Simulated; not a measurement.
# CuZr2Sb3, PBE: a self-consistent calculation at fixed positions

Program: an electronic-structure code (development build), plane waves with its own PAW datasets. The cell is strained, with displaced atoms. It was generated, and needn't be a real material.

## Input

Lengths are in Å, energies in eV and positions fractional. Keys for the starting density, mixing and convergence are left out.

```yaml
crystal:
  lattice:
    - [3.980637, 0.026914, -0.029321]
    - [0.026914, 4.002837, -0.016941]
    - [-0.064717, -0.037391, 8.783403]
  atoms:
    - { symbol: Cu, position: [0.00839, 0.002799, 0.980953] }
    - { symbol: Zr, position: [0.032087, 0.480308, 0.720525] }
    - { symbol: Zr, position: [0.464512, 0.992625, 0.261979] }
    - { symbol: Sb, position: [0.509404, 0.50271, 0.977303] }
    - { symbol: Sb, position: [0.011946, 0.481707, 0.378874] }
    - { symbol: Sb, position: [0.494544, 0.981473, 0.617488] }
kpoints:
  mp_grid: { grid: [5, 5, 2], shift: [0.0, 0.5, 0.0] }
magnetization:
  spin_polarized: false
scf:
  occupations: { method: fermi_dirac }
  lower_state_search: "off"
hamiltonian:
  pseudopotentials: { kind: paw }
  xc: pbe
basis:
  ecutwfc: 420
```

## Result

- Free energy: -34448.7889 eV per cell, -5741.4648 eV per atom (its zero depends on the PAW datasets)
- Energy extrapolated to zero smearing: -34448.7309 eV per cell
- Valence electrons: 88
- k-points at the start of the run: 26
- Spin: not polarised

Electrons near each atom are the smooth valence density's integral over a sphere (radii in Å: Cu 1.40, Zr 1.40, Sb 1.40). The spheres may overlap, only waves up to 11 Å⁻¹ are summed, and the values aren't ionic charges.

| Atom | Electrons |
|---|---|
| Cu 1 | 18.36 |
| Zr 2 | 10.02 |
| Zr 3 | 9.90 |
| Sb 4 | 13.12 |
| Sb 5 | 13.19 |
| Sb 6 | 13.24 |

Long-wave Fourier components of the smooth valence density, as its integral over the cell times exp(-iG·r), in electrons:

| h k l | d, Å | Re | Im |
|---|---|---|---|
| 0 0 1 | 8.783 | 8.77 | 3.79 |
| 0 0 2 | 4.391 | 12.7 | 5.43 |
| 0 1 0 | 4.003 | 5.29 | -0.69 |
| 1 0 0 | 3.980 | 5.38 | -4.69 |
| 0 1 -1 | 3.654 | 6.46 | -0.20 |
| 1 0 -1 | 3.645 | 5.30 | 0.68 |
| 0 1 1 | 3.631 | 5.65 | 0.24 |
| 1 0 1 | 3.605 | 4.46 | 1.23 |
| 1 0 -2 | 2.971 | 5.34 | -13.5 |
| 0 1 -2 | 2.970 | 3.94 | 13.9 |
| 0 1 2 | 2.946 | 7.46 | -13.1 |
| 1 0 2 | 2.928 | 5.72 | 17.5 |
| 0 0 3 | 2.928 | 36.6 | 9.76 |
| 1 1 0 | 2.841 | -4.99 | -4.26 |

This state isn't known to be the ground state.
